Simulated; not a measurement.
# Ir3In3Tm3, PBE: a self-consistent calculation at fixed positions

Program: an electronic-structure code (development build), plane waves with its own PAW datasets. The cell is disordered. It was generated, and needn't be a real material.

## Input

Lengths are in Å, energies in eV and positions fractional. Keys for the starting density, mixing and convergence are left out.

```yaml
crystal:
  lattice:
    - [6.13778, -0.356716, 0.948922]
    - [0.297504, 5.427168, 0.965034]
    - [-0.551307, 0.813724, 6.321704]
  atoms:
    - { symbol: Ir, position: [0.567608, 0.722117, 0.884496] }
    - { symbol: In, position: [0.756093, 0.397284, 0.221349] }
    - { symbol: In, position: [0.105438, 0.99419, 0.085103] }
    - { symbol: In, position: [0.345729, 0.171274, 0.718079] }
    - { symbol: Tm, position: [0.791646, 0.789175, 0.450349] }
    - { symbol: Tm, position: [0.113916, 0.573745, 0.884742] }
    - { symbol: Tm, position: [0.81932, 0.19553, 0.721457] }
    - { symbol: Ir, position: [0.398148, 0.121433, 0.317534] }
    - { symbol: Ir, position: [0.35296, 0.619714, 0.410742] }
kpoints:
  mp_grid: { grid: [3, 4, 3], shift: [0.5, 0.0, 0.0] }
magnetization:
  spin_polarized: false
scf:
  occupations: { method: fermi_dirac }
  lower_state_search: "off"
hamiltonian:
  pseudopotentials: { kind: paw }
  xc: pbe
basis:
  ecutwfc: 420
```

## Result

- Free energy: -91332.2823 eV per cell, -10148.0314 eV per atom (its zero depends on the PAW datasets)
- Energy extrapolated to zero smearing: -91331.6755 eV per cell
- Valence electrons: 159
- k-points at the start of the run: 19
- Spin: not polarised

Electrons near each atom are the smooth valence density's integral over a sphere (radii in Å: Ir 1.40, In 1.40, Tm 1.40). The spheres may overlap, only waves up to 11 Å⁻¹ are summed, and the values aren't ionic charges.

| Atom | Electrons |
|---|---|
| Ir 1 | 15.75 |
| In 2 | 11.68 |
| In 3 | 11.75 |
| In 4 | 11.74 |
| Tm 5 | 20.97 |
| Tm 6 | 20.94 |
| Tm 7 | 20.97 |
| Ir 8 | 15.85 |
| Ir 9 | 15.70 |

Long-wave Fourier components of the smooth valence density, as its integral over the cell times exp(-iG·r), in electrons:

| h k l | d, Å | Re | Im |
|---|---|---|---|
| 1 0 0 | 6.210 | -2.17 | 5.47 |
| 0 0 1 | 6.108 | -6.00 | 10.2 |
| 0 1 0 | 5.278 | -1.68 | 7.99 |
| 0 1 1 | 4.737 | -1.33 | -5.23 |
| 1 0 1 | 4.477 | 9.76 | -3.38 |
| 1 0 -1 | 4.242 | 19.1 | -26.5 |
| 1 1 0 | 4.035 | -4.46 | 3.25 |
| 1 -1 0 | 4.008 | -3.16 | 5.94 |
| 1 1 1 | 3.856 | 0.90 | -10.3 |
| 1 -1 -1 | 3.682 | 11.8 | 14.7 |
| 0 1 -1 | 3.517 | -16.6 | 2.56 |
| 2 0 0 | 3.105 | -23.8 | 16.6 |
| 1 -1 1 | 3.096 | -40.3 | -16.0 |
| 0 1 2 | 3.059 | -42.0 | 24.3 |

This state isn't known to be the ground state.
